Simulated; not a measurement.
# Rb4Br12Mn4Cl, PBE +U: a self-consistent calculation at fixed positions

Program: an electronic-structure code (development build), plane waves with its own PAW datasets. The cell is a crystal's, with a point defect. It was generated, and needn't be a real material. It carries a charge of +1 e.

## Input

Lengths are in Å, energies in eV and positions fractional. Keys for the starting density, mixing and convergence are left out.

```yaml
crystal:
  lattice:
    - [3.727434, 6.38656, 0.011337]
    - [-3.71211, 6.377713, -0.001752]
    - [0.022954, 0.009705, 13.061711]
  atoms:
    - { symbol: Rb, position: [0.357999, 0.320841, 0.370758] }
    - { symbol: Rb, position: [0.320559, 0.34341, 0.876934] }
    - { symbol: Rb, position: [0.680978, 0.670536, 0.117216] }
    - { symbol: Rb, position: [0.663816, 0.674047, 0.630527] }
    - { symbol: Br, position: [0.143862, 0.172229, 0.123412] }
    - { symbol: Br, position: [0.161996, 0.152255, 0.621914] }
    - { symbol: Br, position: [0.800991, 0.321268, 0.371433] }
    - { symbol: Br, position: [0.833468, 0.326217, 0.869347] }
    - { symbol: Br, position: [0.68195, 0.164439, 0.109129] }
    - { symbol: Br, position: [0.683983, 0.16831, 0.634199] }
    - { symbol: Br, position: [0.833034, 0.836319, 0.379317] }
    - { symbol: Br, position: [0.835617, 0.850477, 0.88242] }
    - { symbol: Br, position: [0.162275, 0.680285, 0.127682] }
    - { symbol: Br, position: [0.151008, 0.686801, 0.623892] }
    - { symbol: Br, position: [0.31607, 0.83851, 0.369758] }
    - { symbol: Br, position: [0.322973, 0.851428, 0.873211] }
    - { symbol: Mn, position: [0.988501, 0.037749, 0.012661], spin: 4.5 }
    - { symbol: Mn, position: [0.987974, 0.029622, 0.501394], spin: -4.5 }
    - { symbol: Mn, position: [0.995216, 0.005306, 0.251165], spin: 4.5 }
    - { symbol: Mn, position: [0.99216, 0.994573, 0.747784], spin: 4.5 }
    - { symbol: Cl, position: [0.293329, 0.343881, 0.108555] }
kpoints:
  mp_grid: { grid: [3, 3, 2], shift: [0.5, 0.5, 0.0] }
magnetization:
  spin_polarized: true
scf:
  occupations: { method: fermi_dirac }
hamiltonian:
  pseudopotentials: { kind: paw }
  xc: pbe
  hubbard:
    projectors: all-electron-ortho-atomic
    sites: [{ species: Mn, l: d, u_eff: 1.59 }]
total_charge: 1
basis:
  ecutwfc: 420
```

## Result

- Free energy: -63163.6408 eV per cell, -3007.7924 eV per atom (its zero depends on the PAW datasets)
- Energy extrapolated to zero smearing: -63163.5791 eV per cell
- Valence electrons: 186
- k-points at the start of the run: 10
- Spin: collinear
- Total spin moment of the cell: about 9.1 μB

Electrons near each atom are the smooth valence density's integral over a sphere (radii in Å: Rb 1.40, Br 1.40, Mn 1.40, Cl 1.28). The spheres may overlap, only waves up to 11 Å⁻¹ are summed, and the values aren't ionic charges. The spin moments are the program's own, from other spheres that don't overlap.

| Atom | Electrons | Spin moment, μB |
|---|---|---|
| Rb 1 | 7.43 | 0.00 |
| Rb 2 | 7.44 | 0.00 |
| Rb 3 | 7.42 | 0.00 |
| Rb 4 | 7.42 | 0.00 |
| Br 5 | 6.51 | -0.01 |
| Br 6 | 6.15 | -0.01 |
| Br 7 | 6.15 | 0.01 |
| Br 8 | 6.12 | 0.06 |
| Br 9 | 6.24 | 0.01 |
| Br 10 | 6.16 | 0.00 |
| Br 11 | 6.09 | 0.01 |
| Br 12 | 6.11 | 0.05 |
| Br 13 | 6.28 | -0.01 |
| Br 14 | 6.12 | 0.00 |
| Br 15 | 6.11 | 0.01 |
| Br 16 | 6.08 | 0.03 |
| Mn 17 | 14.18 | 4.00 |
| Mn 18 | 13.97 | -4.28 |
| Mn 19 | 13.97 | 4.25 |
| Mn 20 | 14.01 | 4.25 |
| Cl 21 | 6.62 | -0.07 |

Long-wave Fourier components of the smooth valence density, as the integral over the cell of the density times exp(-iG·r), in electrons:

| h k l | d, Å | Re | Im |
|---|---|---|---|
| 0 0 1 | 13.062 | 6.16 | -4.33 |
| 0 0 2 | 6.531 | 1.44 | -7.87 |
| 1 0 0 | 6.434 | 51.9 | -0.46 |
| 0 1 0 | 6.421 | 51.2 | -10.6 |
| 1 1 0 | 6.382 | 51.4 | 2.78 |
| 1 0 1 | 5.780 | -3.59 | -3.24 |
| 0 1 -1 | 5.767 | 0.62 | -6.40 |
| 1 0 -1 | 5.763 | 3.52 | -4.71 |
| 0 1 1 | 5.757 | -7.64 | -3.22 |
| 1 1 1 | 5.738 | -2.09 | 3.10 |
| 1 1 -1 | 5.731 | -7.49 | 1.63 |
| 1 0 2 | 4.592 | 0.79 | -3.19 |
| 0 1 -2 | 4.584 | -2.20 | -6.42 |
| 1 0 -2 | 4.575 | -0.99 | 4.83 |

This state isn't known to be the ground state.
